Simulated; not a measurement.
# F6YCs2Na, PBE0: a self-consistent calculation at fixed positions

Program: an electronic-structure code (development build), plane waves with its own PAW datasets. The cell is strained, with displaced atoms. It was generated, and needn't be a real material.

## Input

Lengths are in Å, energies in eV and positions fractional. Keys for the starting density, mixing and convergence are left out.

```yaml
crystal:
  lattice:
    - [0.02296, 4.474989, 4.49971]
    - [4.511672, 0.015682, 4.506989]
    - [4.520719, 4.491313, 0.006635]
  atoms:
    - { symbol: F, position: [0.730105, 0.244669, 0.270907] }
    - { symbol: F, position: [0.261029, 0.766521, 0.216048] }
    - { symbol: F, position: [0.264961, 0.748686, 0.750668] }
    - { symbol: F, position: [0.744707, 0.235688, 0.770776] }
    - { symbol: F, position: [0.233012, 0.259929, 0.75302] }
    - { symbol: F, position: [0.765777, 0.748488, 0.24183] }
    - { symbol: "Y", position: [0.016756, 0.009668, 0.991801] }
    - { symbol: Cs, position: [0.248044, 0.261944, 0.236958] }
    - { symbol: Cs, position: [0.743025, 0.745429, 0.76183] }
    - { symbol: Na, position: [0.485922, 0.495685, 0.508613] }
kpoints:
  mp_grid: { grid: [2, 2, 2], shift: [0, 0, 0] }
magnetization:
  spin_polarized: false
scf:
  occupations: { method: cold, width: 0.0256 }
hamiltonian:
  pseudopotentials: { kind: paw }
  xc: pbe0
basis:
  ecutwfc: 420
```

## Result

The hybrid ran on the mesh above. Its free energy and density were then corrected to a 4×4×4 mesh, by adding the change that a PBE run showed between the two meshes.

- Free energy: -21553.3560 eV per cell, -2155.3356 eV per atom (its zero depends on the PAW datasets)
- Valence electrons: 80
- k-points at the start of the run: 8
- Spin: not polarised

Electrons near each atom are the smooth valence density's integral over a sphere (radii in Å: F 0.96, Y 1.40, Cs 1.40, Na 1.40). The spheres may overlap, only waves up to 11 Å⁻¹ are summed, and the values aren't ionic charges.

| Atom | Electrons |
|---|---|
| F 1 | 6.74 |
| F 2 | 6.77 |
| F 3 | 6.74 |
| F 4 | 6.75 |
| F 5 | 6.77 |
| F 6 | 6.73 |
| Y 7 | 8.96 |
| Cs 8 | 6.71 |
| Cs 9 | 6.71 |
| Na 10 | 8.46 |

Long-wave Fourier components of the smooth valence density, as its integral over the cell times exp(-iG·r), in electrons:

| h k l | d, Å | Re | Im |
|---|---|---|---|
| 1 1 1 | 5.206 | 1.44 | -1.33 |
| 0 0 1 | 5.196 | 2.91 | 0.96 |
| 0 1 0 | 5.182 | 0.42 | -0.65 |
| 1 0 0 | 5.170 | -0.91 | -1.44 |
| 0 1 1 | 4.505 | 17.1 | 0.86 |
| 1 1 0 | 4.500 | 16.9 | 0.06 |
| 1 0 1 | 4.475 | 17.3 | -1.19 |
| 1 2 1 | 3.188 | 7.53 | 0.15 |
| 1 1 2 | 3.186 | 7.92 | 0.39 |
| 1 0 -1 | 3.179 | 7.46 | -1.22 |
| 0 1 -1 | 3.173 | 7.85 | 1.80 |
| 2 1 1 | 3.173 | 7.32 | -0.08 |
| 1 -1 0 | 3.163 | 7.45 | 1.03 |
| 1 2 2 | 2.722 | -1.00 | -0.74 |

This state isn't known to be the ground state.
